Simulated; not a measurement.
# Zr4Ga5, PBE: a self-consistent calculation at fixed positions

Program: an electronic-structure code (development build), plane waves with its own PAW datasets. The cell is a crystal's, with a point defect. It was generated, and needn't be a real material.

## Input

Lengths are in Å, energies in eV and positions fractional. Keys for the starting density, mixing and convergence are left out.

```yaml
crystal:
  lattice:
    - [-4.780344, 0.078954, 2.752366]
    - [4.821576, -0.027097, 2.823204]
    - [-0.056614, 7.145934, 2.852666]
  atoms:
    - { symbol: Zr, position: [0.781449, 0.145722, 0.144072] }
    - { symbol: Zr, position: [0.27, 0.887629, 0.891871] }
    - { symbol: Zr, position: [0.817915, 0.994516, 0.600739] }
    - { symbol: Zr, position: [0.674477, 0.517736, 0.355748] }
    - { symbol: Ga, position: [0.557505, 0.530305, 0.012735] }
    - { symbol: Ga, position: [0.205097, 0.579769, 0.246832] }
    - { symbol: Ga, position: [0.806751, 0.426714, 0.77848] }
    - { symbol: Ga, position: [0.33816, 0.444542, 0.746039] }
    - { symbol: Ga, position: [0.214672, 0.068444, 0.265539] }
kpoints:
  mp_grid: { grid: [4, 4, 3], shift: [0.5, 0.0, 0.5] }
magnetization:
  spin_polarized: false
scf:
  occupations: { method: fermi_dirac }
  lower_state_search: "off"
hamiltonian:
  pseudopotentials: { kind: paw }
  xc: pbe
basis:
  ecutwfc: 420
```

## Result

- Free energy: -35652.2541 eV per cell, -3961.3616 eV per atom (its zero depends on the PAW datasets)
- Energy extrapolated to zero smearing: -35652.1098 eV per cell
- Valence electrons: 113
- k-points at the start of the run: 24
- Spin: not polarised

Electrons near each atom are the smooth valence density's integral over a sphere (radii in Å: Zr 1.40, Ga 1.40). The spheres may overlap, only waves up to 11 Å⁻¹ are summed, and the values aren't ionic charges.

| Atom | Electrons |
|---|---|
| Zr 1 | 9.93 |
| Zr 2 | 9.93 |
| Zr 3 | 9.90 |
| Zr 4 | 9.96 |
| Ga 5 | 12.32 |
| Ga 6 | 12.28 |
| Ga 7 | 12.19 |
| Ga 8 | 12.15 |
| Ga 9 | 12.27 |

Long-wave Fourier components of the smooth valence density, as its integral over the cell times exp(-iG·r), in electrons:

| h k l | d, Å | Re | Im |
|---|---|---|---|
| 0 0 1 | 7.118 | 12.6 | -4.80 |
| 1 -1 0 | 4.800 | 6.83 | -2.32 |
| 0 1 1 | 4.600 | -5.59 | -6.45 |
| 0 1 0 | 4.586 | -18.6 | -5.72 |
| 1 0 1 | 4.577 | -17.9 | -9.07 |
| 1 0 0 | 4.503 | -6.45 | -1.09 |
| 1 -1 1 | 4.021 | -7.04 | -4.34 |
| 1 -1 -1 | 3.939 | -3.28 | -4.32 |
| 0 0 2 | 3.559 | -28.9 | 3.13 |
| 1 0 2 | 3.417 | 0.69 | 14.5 |
| 0 1 2 | 3.401 | 4.15 | -0.17 |
| 0 1 -1 | 3.384 | -8.48 | 8.92 |
| 1 0 -1 | 3.326 | 0.13 | -0.03 |
| 1 -1 2 | 2.889 | 29.5 | -2.38 |

This state isn't known to be the ground state.
